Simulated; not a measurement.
# Cr2Cl4, r2SCANh: a self-consistent calculation at fixed positions

Program: an electronic-structure code (development build), plane waves with its own PAW datasets. The cell matches entry 9009085 of the Crystallography Open Database, at 1.039 times its volume per atom.

## Input

Lengths are in Å, energies in eV and positions fractional. Keys for the starting density, mixing and convergence are left out.

```yaml
crystal:
  lattice:
    - [6.05106741, 0.0, 0.0]
    - [0.0, 6.70945272, 0.0]
    - [0.0, 0.0, 3.53299684]
  atoms:
    - { symbol: Cr, position: [0.0, 0.0, 0.0], spin: 3.0 }
    - { symbol: Cr, position: [0.5, 0.5, 0.5], spin: 3.0 }
    - { symbol: Cl, position: [0.278, 0.362, 0.0] }
    - { symbol: Cl, position: [0.722, 0.638, 0.0] }
    - { symbol: Cl, position: [0.778, 0.138, 0.5] }
    - { symbol: Cl, position: [0.222, 0.862, 0.5] }
kpoints:
  mp_grid: { grid: [2, 2, 3], shift: [0, 0, 0] }
magnetization:
  spin_polarized: true
scf:
  occupations: { method: fermi_dirac, width: 0.0174 }
hamiltonian:
  pseudopotentials: { kind: paw }
  xc: r2scanh
basis:
  ecutwfc: 500
```

## Result

The hybrid ran on the mesh above. Its free energy and density were then corrected to a 3×3×5 mesh, by adding the change that an r2SCAN run showed between the two meshes.

- Free energy: -11106.9070 eV per cell, -1851.1512 eV per atom (its zero depends on the PAW datasets)
- Valence electrons: 56
- k-points at the start of the run: 8
- Spin: collinear
- Total spin moment of the cell: about 8.0 μB

Electrons near each atom are the smooth valence density's integral over a sphere (radii in Å: Cr 1.40, Cl 1.28). The spheres may overlap, only waves up to 11 Å⁻¹ are summed, and the values aren't ionic charges. The spin moments are the program's own, from other spheres that don't overlap.

| Atom | Electrons | Spin moment, μB |
|---|---|---|
| Cr 1 | 12.98 | 3.49 |
| Cr 2 | 12.98 | 3.49 |
| Cl 3 | 6.29 | 0.00 |
| Cl 4 | 6.29 | 0.00 |
| Cl 5 | 6.29 | 0.00 |
| Cl 6 | 6.29 | 0.00 |

Long-wave Fourier components of the smooth valence density, as its integral over the cell times exp(-iG·r), in electrons:

| h k l | d, Å | Re | Im |
|---|---|---|---|
| 1 1 0 | 4.494 | 24.9 | 0.00 |
| 1 -1 0 | 4.494 | 24.9 | 0.00 |
| 0 2 0 | 3.355 | 17.4 | 0.00 |
| 0 1 1 | 3.126 | 9.47 | 0.00 |
| 0 1 -1 | 3.126 | 9.47 | 0.00 |
| 1 0 1 | 3.051 | 16.3 | 0.00 |
| 1 0 -1 | 3.051 | 16.3 | 0.00 |
| 2 0 0 | 3.026 | 5.60 | 0.00 |
| 1 2 0 | 2.934 | 13.1 | 0.00 |
| 1 -2 0 | 2.934 | -13.1 | 0.00 |
| 1 1 1 | 2.777 | -9.37 | 0.00 |
| 1 1 -1 | 2.777 | -9.37 | 0.00 |
| 1 -1 1 | 2.777 | 9.37 | 0.00 |
| 1 -1 -1 | 2.777 | 9.37 | 0.00 |

This state isn't known to be the ground state.
